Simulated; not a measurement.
# Tb2P2O8, a composed functional: a self-consistent calculation at fixed positions

Program: an electronic-structure code (development build), plane waves with its own PAW datasets. The cell is a known structure type with other elements put in, at an estimated volume. It was generated, and needn't be a real material.

## Input

Lengths are in Å, energies in eV and positions fractional. Keys for the starting density, mixing and convergence are left out.

```yaml
crystal:
  lattice:
    - [-3.441561, 3.441561, 3.011347]
    - [3.441561, -3.441561, 3.011347]
    - [3.441561, 3.441561, -3.011347]
  atoms:
    - { symbol: Tb, position: [0.875, 0.125, 0.75] }
    - { symbol: Tb, position: [0.125, 0.875, 0.25] }
    - { symbol: P, position: [0.625, 0.375, 0.25] }
    - { symbol: P, position: [0.375, 0.625, 0.75] }
    - { symbol: O, position: [0.2922, 0.2165, 0.0757] }
    - { symbol: O, position: [0.2165, 0.6408, 0.9243] }
    - { symbol: O, position: [0.6408, 0.2165, 0.4243] }
    - { symbol: O, position: [0.2165, 0.2922, 0.5757] }
    - { symbol: O, position: [0.7078, 0.7835, 0.9243] }
    - { symbol: O, position: [0.7835, 0.7078, 0.4243] }
    - { symbol: O, position: [0.3592, 0.7835, 0.5757] }
    - { symbol: O, position: [0.7835, 0.3592, 0.0757] }
kpoints:
  mp_grid: { grid: [4, 4, 4], shift: [0.5, 0.5, 0.5] }
magnetization:
  spin_polarized: false
scf:
  occupations: { method: fermi_dirac }
  lower_state_search: standard
hamiltonian:
  pseudopotentials: { kind: paw }
  xc: { exchange: r2scan, correlation: pbe }
basis:
  ecutwfc: 500
```

## Result

- Free energy: -25985.6972 eV per cell, -2165.4748 eV per atom (its zero depends on the PAW datasets)
- Energy extrapolated to zero smearing: -25985.6971 eV per cell
- Valence electrons: 96
- k-points at the start of the run: 32 (the crystal's symmetry wasn't imposed)
- Spin: not polarised

Electrons near each atom are the smooth valence density's integral over a sphere (radii in Å: Tb 1.40, P 1.39, O 0.95). The spheres may overlap, only waves up to 11 Å⁻¹ are summed, and the values aren't ionic charges.

| Atom | Electrons |
|---|---|
| Tb 1 | 16.76 |
| Tb 2 | 16.76 |
| P 3 | 9.92 |
| P 4 | 9.92 |
| O 5 | 5.99 |
| O 6 | 5.99 |
| O 7 | 5.99 |
| O 8 | 5.99 |
| O 9 | 5.99 |
| O 10 | 5.99 |
| O 11 | 5.99 |
| O 12 | 5.99 |

Long-wave Fourier components of the smooth valence density, as its integral over the cell times exp(-iG·r), in electrons:

| h k l | d, Å | Re | Im |
|---|---|---|---|
| 0 1 0 | 4.533 | 11.5 | 0.01 |
| 0 1 -1 | 4.533 | -11.5 | 0.01 |
| 1 0 0 | 4.533 | 11.5 | 0.01 |
| 1 0 -1 | 4.533 | 11.5 | -0.01 |
| 1 -1 -1 | 3.442 | 37.3 | -0.03 |
| 1 -1 1 | 3.442 | -37.3 | -0.03 |
| 1 -2 0 | 2.741 | -3.77 | 0.01 |
| 0 1 1 | 2.741 | 3.77 | 0.03 |
| 1 0 1 | 2.741 | -3.77 | -0.03 |
| 1 0 -2 | 2.741 | -3.77 | 0.03 |
| 1 -2 1 | 2.741 | -3.77 | -0.01 |
| 2 -1 0 | 2.741 | -3.77 | -0.01 |
| 2 -1 -1 | 2.741 | 3.77 | -0.01 |
| 0 1 -2 | 2.741 | -3.77 | 0.03 |

This state isn't known to be the ground state.
